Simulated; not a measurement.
# Sb6Sm8, PBE: a self-consistent calculation at fixed positions

Program: an electronic-structure code (development build), plane waves with its own PAW datasets. The cell is a slab in vacuum. It was generated, and needn't be a real material.

## Input

Lengths are in Å, energies in eV and positions fractional. Keys for the starting density, mixing and convergence are left out.

```yaml
crystal:
  lattice:
    - [8.149988, 0.0, 0.0]
    - [-2.40234, 7.838477, 0.0]
    - [0.0, 0.0, 22.92075782]
  atoms:
    - { symbol: Sb, position: [0.246987, 0.784666, 0.46363557] }
    - { symbol: Sb, position: [0.183503, 0.625496, 0.62915711] }
    - { symbol: Sb, position: [0.859752, 0.155218, 0.51018116] }
    - { symbol: Sb, position: [0.669779, 0.611685, 0.49793368] }
    - { symbol: Sb, position: [0.172967, 0.280642, 0.38374767] }
    - { symbol: Sb, position: [0.420461, 0.185044, 0.60464962] }
    - { symbol: Sm, position: [0.736549, 0.431966, 0.60650402] }
    - { symbol: Sm, position: [0.889052, 0.451468, 0.42587389] }
    - { symbol: Sm, position: [0.010997, 0.873303, 0.55818394] }
    - { symbol: Sm, position: [0.254672, 0.408032, 0.51269208] }
    - { symbol: Sm, position: [0.928123, 0.937018, 0.42754339] }
    - { symbol: Sm, position: [0.487994, 0.178422, 0.44493727] }
    - { symbol: Sm, position: [0.462415, 0.660376, 0.37084289] }
    - { symbol: Sm, position: [0.567359, 0.858061, 0.55125444] }
kpoints:
  mp_grid: { grid: [3, 3, 1], shift: [0.0, 0.0, 0.0] }
magnetization:
  spin_polarized: false
scf:
  occupations: { method: fermi_dirac, width: 0.0628 }
  lower_state_search: "off"
hamiltonian:
  pseudopotentials: { kind: paw }
  xc: pbe
efield:
  axis: 3
  dipole_correction: true
  amplitude: -0.093
basis:
  ecutwfc: 420
```

## Result

- Free energy: -104830.1651 eV per cell, -7487.8689 eV per atom (its zero depends on the PAW datasets)
- Energy extrapolated to zero smearing: -104828.7826 eV per cell
- Valence electrons: 218
- k-points at the start of the run: 5
- Spin: not polarised

Electrons near each atom are the smooth valence density's integral over a sphere (radii in Å: Sb 1.40, Sm 1.40). The spheres may overlap, only waves up to 11 Å⁻¹ are summed, and the values aren't ionic charges.

| Atom | Electrons |
|---|---|
| Sb 1 | 13.22 |
| Sb 2 | 13.01 |
| Sb 3 | 13.35 |
| Sb 4 | 13.38 |
| Sb 5 | 13.19 |
| Sb 6 | 13.15 |
| Sm 7 | 13.72 |
| Sm 8 | 13.73 |
| Sm 9 | 13.72 |
| Sm 10 | 13.67 |
| Sm 11 | 13.79 |
| Sm 12 | 13.66 |
| Sm 13 | 13.65 |
| Sm 14 | 13.79 |

Long-wave Fourier components of the smooth valence density, as its integral over the cell times exp(-iG·r), in electrons:

| h k l | d, Å | Re | Im |
|---|---|---|---|
| 0 0 1 | 22.921 | -189 | -1.69 |
| 0 0 2 | 11.460 | 117 | 3.43 |
| 0 1 0 | 7.838 | -14.5 | 2.29 |
| 1 0 0 | 7.792 | -2.28 | -7.06 |
| 0 0 3 | 7.640 | -38.5 | -5.19 |
| 0 1 1 | 7.417 | 5.46 | -2.98 |
| 0 1 -1 | 7.417 | 10.9 | -1.25 |
| 1 0 1 | 7.378 | -2.83 | -0.81 |
| 1 0 -1 | 7.378 | 4.04 | 4.52 |
| 1 -1 0 | 6.572 | 3.98 | 1.61 |
| 0 1 2 | 6.470 | 10.9 | 2.54 |
| 0 1 -2 | 6.470 | 1.02 | 2.13 |
| 1 0 2 | 6.444 | 8.98 | 16.3 |
| 1 0 -2 | 6.444 | -3.00 | 2.83 |

This state isn't known to be the ground state.
